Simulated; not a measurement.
# Ni4Dy4Sn4, r2SCAN: a self-consistent calculation at fixed positions

Program: an electronic-structure code (development build), plane waves with its own PAW datasets. The cell is strained, with displaced atoms. It was generated, and needn't be a real material.

## Input

Lengths are in Å, energies in eV and positions fractional. Keys for the starting density, mixing and convergence are left out.

```yaml
crystal:
  lattice:
    - [7.217003, 0.137293, -0.061476]
    - [0.085912, 4.402493, -0.074077]
    - [-0.066129, -0.127341, 7.7952]
  atoms:
    - { symbol: Ni, position: [0.191936, 0.246925, 0.082486] }
    - { symbol: Ni, position: [0.340159, 0.81701, 0.577221] }
    - { symbol: Ni, position: [0.677684, 0.240572, 0.398308] }
    - { symbol: Ni, position: [0.790781, 0.696449, 0.936768] }
    - { symbol: Dy, position: [0.998296, 0.269543, 0.690031] }
    - { symbol: Dy, position: [0.510309, 0.786327, 0.169505] }
    - { symbol: Dy, position: [0.50556, 0.259568, 0.804782] }
    - { symbol: Dy, position: [0.978655, 0.717523, 0.305291] }
    - { symbol: Sn, position: [0.320325, 0.239234, 0.402439] }
    - { symbol: Sn, position: [0.174537, 0.725426, 0.90357] }
    - { symbol: Sn, position: [0.772453, 0.301782, 0.094662] }
    - { symbol: Sn, position: [0.701593, 0.704988, 0.607814] }
kpoints:
  mp_grid: { grid: [3, 4, 3], shift: [0.5, 0.0, 0.0] }
magnetization:
  spin_polarized: false
scf:
  occupations: { method: cold, width: 0.196 }
hamiltonian:
  pseudopotentials: { kind: paw }
  xc: r2scan
basis:
  ecutwfc: 500
```

## Result

- Free energy: -89993.8579 eV per cell, -7499.4882 eV per atom (its zero depends on the PAW datasets)
- Energy extrapolated to zero smearing: -89993.7181 eV per cell
- Valence electrons: 208
- k-points at the start of the run: 19
- Spin: not polarised

Electrons near each atom are the smooth valence density's integral over a sphere (radii in Å: Ni 1.38, Dy 1.40, Sn 1.40). The spheres may overlap, only waves up to 11 Å⁻¹ are summed, and the values aren't ionic charges.

| Atom | Electrons |
|---|---|
| Ni 1 | 17.56 |
| Ni 2 | 17.66 |
| Ni 3 | 17.70 |
| Ni 4 | 17.97 |
| Dy 5 | 17.88 |
| Dy 6 | 17.93 |
| Dy 7 | 17.88 |
| Dy 8 | 17.83 |
| Sn 9 | 12.51 |
| Sn 10 | 12.46 |
| Sn 11 | 12.78 |
| Sn 12 | 12.54 |

Long-wave Fourier components of the smooth valence density, as its integral over the cell times exp(-iG·r), in electrons:

| h k l | d, Å | Re | Im |
|---|---|---|---|
| 0 0 1 | 7.791 | 4.56 | -2.30 |
| 1 0 0 | 7.212 | -8.02 | 7.83 |
| 1 0 -1 | 5.335 | 6.03 | 2.10 |
| 1 0 1 | 5.251 | 12.4 | 3.09 |
| 0 1 0 | 4.398 | -7.34 | -2.75 |
| 0 0 2 | 3.896 | 2.59 | -4.36 |
| 0 1 -1 | 3.885 | -12.4 | 6.95 |
| 1 1 0 | 3.820 | -17.6 | -12.8 |
| 0 1 1 | 3.778 | -7.41 | -0.25 |
| 1 -1 0 | 3.693 | -7.60 | -16.5 |
| 2 0 0 | 3.606 | -11.8 | -2.82 |
| 1 1 -1 | 3.481 | -23.8 | -4.37 |
| 1 0 -2 | 3.451 | 8.98 | -5.45 |
| 1 0 2 | 3.405 | -16.3 | -0.54 |

This state isn't known to be the ground state.
